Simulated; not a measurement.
# O8Rb4Li2V2, a composed functional: a self-consistent calculation at fixed positions

Program: an electronic-structure code (development build), plane waves with its own PAW datasets. The cell is disordered. It was generated, and needn't be a real material.

## Input

Lengths are in Å, energies in eV and positions fractional. Keys for the starting density, mixing and convergence are left out.

```yaml
crystal:
  lattice:
    - [7.269767, 0.699391, -0.782273]
    - [-0.513471, 6.531036, 0.05234]
    - [0.709652, -1.286087, 5.665063]
  atoms:
    - { symbol: O, position: [0.229597, 0.786524, 0.155882] }
    - { symbol: O, position: [0.282096, 0.621653, 0.746593] }
    - { symbol: O, position: [0.707335, 0.975237, 0.644008] }
    - { symbol: O, position: [0.034062, 0.421586, 0.619216] }
    - { symbol: Rb, position: [0.055916, 0.020085, 0.582414] }
    - { symbol: Rb, position: [0.671622, 0.422066, 0.514412] }
    - { symbol: O, position: [0.947329, 0.664189, 0.645944] }
    - { symbol: O, position: [0.233521, 0.869449, 0.900381] }
    - { symbol: Li, position: [0.481672, 0.004048, 0.860886] }
    - { symbol: Li, position: [0.33584, 0.641266, 0.405202] }
    - { symbol: O, position: [0.782559, 0.209348, 0.833608] }
    - { symbol: O, position: [0.041765, 0.928959, 0.122566] }
    - { symbol: Rb, position: [0.741192, 0.721313, 0.087804] }
    - { symbol: Rb, position: [0.058835, 0.331017, 0.159472] }
    - { symbol: V, position: [0.426567, 0.405082, 0.94041] }
    - { symbol: V, position: [0.450838, 0.010296, 0.390826] }
kpoints:
  mp_grid: { grid: [3, 3, 3], shift: [0.5, 0.0, 0.5] }
magnetization:
  spin_polarized: false
scf:
  occupations: { method: fermi_dirac }
  lower_state_search: "off"
hamiltonian:
  pseudopotentials: { kind: paw }
  xc:
    exchange: { pbe: { weight: 1.0, kappa: 1.168, mu: 0.1221 } }
    correlation: { pbe: { weight: 1.0, beta: 0.0408 } }
basis:
  ecutwfc: 420
```

## Result

- Free energy: -23526.0901 eV per cell, -1470.3806 eV per atom (its zero depends on the PAW datasets)
- Energy extrapolated to zero smearing: -23525.7024 eV per cell
- Valence electrons: 116
- k-points at the start of the run: 14
- Spin: not polarised

Electrons near each atom are the smooth valence density's integral over a sphere (radii in Å: O 0.95, Rb 1.40, Li 1.40, V 1.40). The spheres may overlap, only waves up to 11 Å⁻¹ are summed, and the values aren't ionic charges.

| Atom | Electrons |
|---|---|
| O 1 | 5.43 |
| O 2 | 5.40 |
| O 3 | 5.38 |
| O 4 | 5.40 |
| Rb 5 | 7.59 |
| Rb 6 | 7.55 |
| O 7 | 5.39 |
| O 8 | 5.38 |
| Li 9 | 2.94 |
| Li 10 | 2.92 |
| O 11 | 5.37 |
| O 12 | 5.45 |
| Rb 13 | 7.51 |
| Rb 14 | 7.54 |
| V 15 | 11.67 |
| V 16 | 11.68 |

Long-wave Fourier components of the smooth valence density, as its integral over the cell times exp(-iG·r), in electrons:

| h k l | d, Å | Re | Im |
|---|---|---|---|
| 1 0 0 | 7.344 | 1.05 | -9.09 |
| 0 1 0 | 6.389 | 4.16 | 4.57 |
| 0 0 1 | 5.708 | 1.12 | 10.0 |
| 1 1 0 | 4.859 | 7.86 | 2.30 |
| 0 1 -1 | 4.818 | -10.4 | 10.6 |
| 1 -1 0 | 4.782 | -8.52 | -4.54 |
| 1 0 -1 | 4.508 | 3.71 | -11.0 |
| 1 0 1 | 4.506 | -7.28 | -6.24 |
| 1 1 -1 | 4.051 | 25.0 | -3.55 |
| 1 -1 1 | 4.006 | 9.06 | -1.87 |
| 0 1 1 | 3.855 | -1.89 | -5.11 |
| 2 0 0 | 3.672 | 4.51 | 1.40 |
| 1 1 1 | 3.426 | 0.54 | 13.5 |
| 1 -1 -1 | 3.400 | 17.7 | 2.89 |

This state isn't known to be the ground state.
